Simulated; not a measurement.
# Ca4Sr3Ge4, r2SCAN: a self-consistent calculation at fixed positions

Program: an electronic-structure code (development build), plane waves with its own PAW datasets. The cell is a crystal's, with a point defect. It was generated, and needn't be a real material.

## Input

Lengths are in Å, energies in eV and positions fractional. Keys for the starting density, mixing and convergence are left out.

```yaml
crystal:
  lattice:
    - [7.977931, -0.006834, -0.002312]
    - [-0.004163, 4.84021, 0.009588]
    - [-0.002614, 0.017794, 8.99315]
  atoms:
    - { symbol: Ca, position: [0.127871, 0.252744, 0.100564] }
    - { symbol: Ca, position: [0.299623, 0.755431, 0.601816] }
    - { symbol: Ca, position: [0.679155, 0.300583, 0.422081] }
    - { symbol: Ca, position: [0.873085, 0.708379, 0.954534] }
    - { symbol: Sr, position: [0.017255, 0.272476, 0.706499] }
    - { symbol: Sr, position: [0.550587, 0.231509, 0.842925] }
    - { symbol: Sr, position: [0.93877, 0.723645, 0.339285] }
    - { symbol: Ge, position: [0.252495, 0.252144, 0.393588] }
    - { symbol: Ge, position: [0.207786, 0.784873, 0.914166] }
    - { symbol: Ge, position: [0.800697, 0.276408, 0.098465] }
    - { symbol: Ge, position: [0.72792, 0.764005, 0.593058] }
kpoints:
  mp_grid: { grid: [3, 4, 2], shift: [0.5, 0.5, 0.5] }
magnetization:
  spin_polarized: false
scf:
  occupations: { method: fermi_dirac, width: 0.1234 }
  lower_state_search: "off"
hamiltonian:
  pseudopotentials: { kind: paw }
  xc: r2scan
basis:
  ecutwfc: 500
```

## Result

- Free energy: -35166.7826 eV per cell, -3196.9802 eV per atom (its zero depends on the PAW datasets)
- Energy extrapolated to zero smearing: -35166.5486 eV per cell
- Valence electrons: 126
- k-points at the start of the run: 12
- Spin: not polarised

Electrons near each atom are the smooth valence density's integral over a sphere (radii in Å: Ca 1.40, Sr 1.40, Ge 1.40). The spheres may overlap, only waves up to 11 Å⁻¹ are summed, and the values aren't ionic charges.

| Atom | Electrons |
|---|---|
| Ca 1 | 8.59 |
| Ca 2 | 8.44 |
| Ca 3 | 8.46 |
| Ca 4 | 8.67 |
| Sr 5 | 8.03 |
| Sr 6 | 7.98 |
| Sr 7 | 8.11 |
| Ge 8 | 12.81 |
| Ge 9 | 12.95 |
| Ge 10 | 13.13 |
| Ge 11 | 12.97 |

Long-wave Fourier components of the smooth valence density, as its integral over the cell times exp(-iG·r), in electrons:

| h k l | d, Å | Re | Im |
|---|---|---|---|
| 0 0 1 | 8.993 | -0.71 | 4.94 |
| 1 0 0 | 7.978 | 19.9 | 4.20 |
| 1 0 -1 | 5.970 | 10.3 | 7.18 |
| 1 0 1 | 5.966 | 15.8 | -8.42 |
| 0 1 0 | 4.840 | -3.99 | -6.87 |
| 0 0 2 | 4.497 | 20.1 | 4.37 |
| 0 1 1 | 4.269 | -21.8 | 0.26 |
| 0 1 -1 | 4.255 | 23.7 | -8.64 |
| 1 -1 0 | 4.141 | -3.62 | -10.5 |
| 1 1 0 | 4.135 | -2.63 | -2.64 |
| 2 0 0 | 3.989 | -35.9 | -3.66 |
| 1 0 -2 | 3.918 | -18.4 | 8.30 |
| 1 0 2 | 3.916 | 18.2 | -1.80 |
| 1 -1 -1 | 3.767 | -18.1 | 0.50 |

This state isn't known to be the ground state.
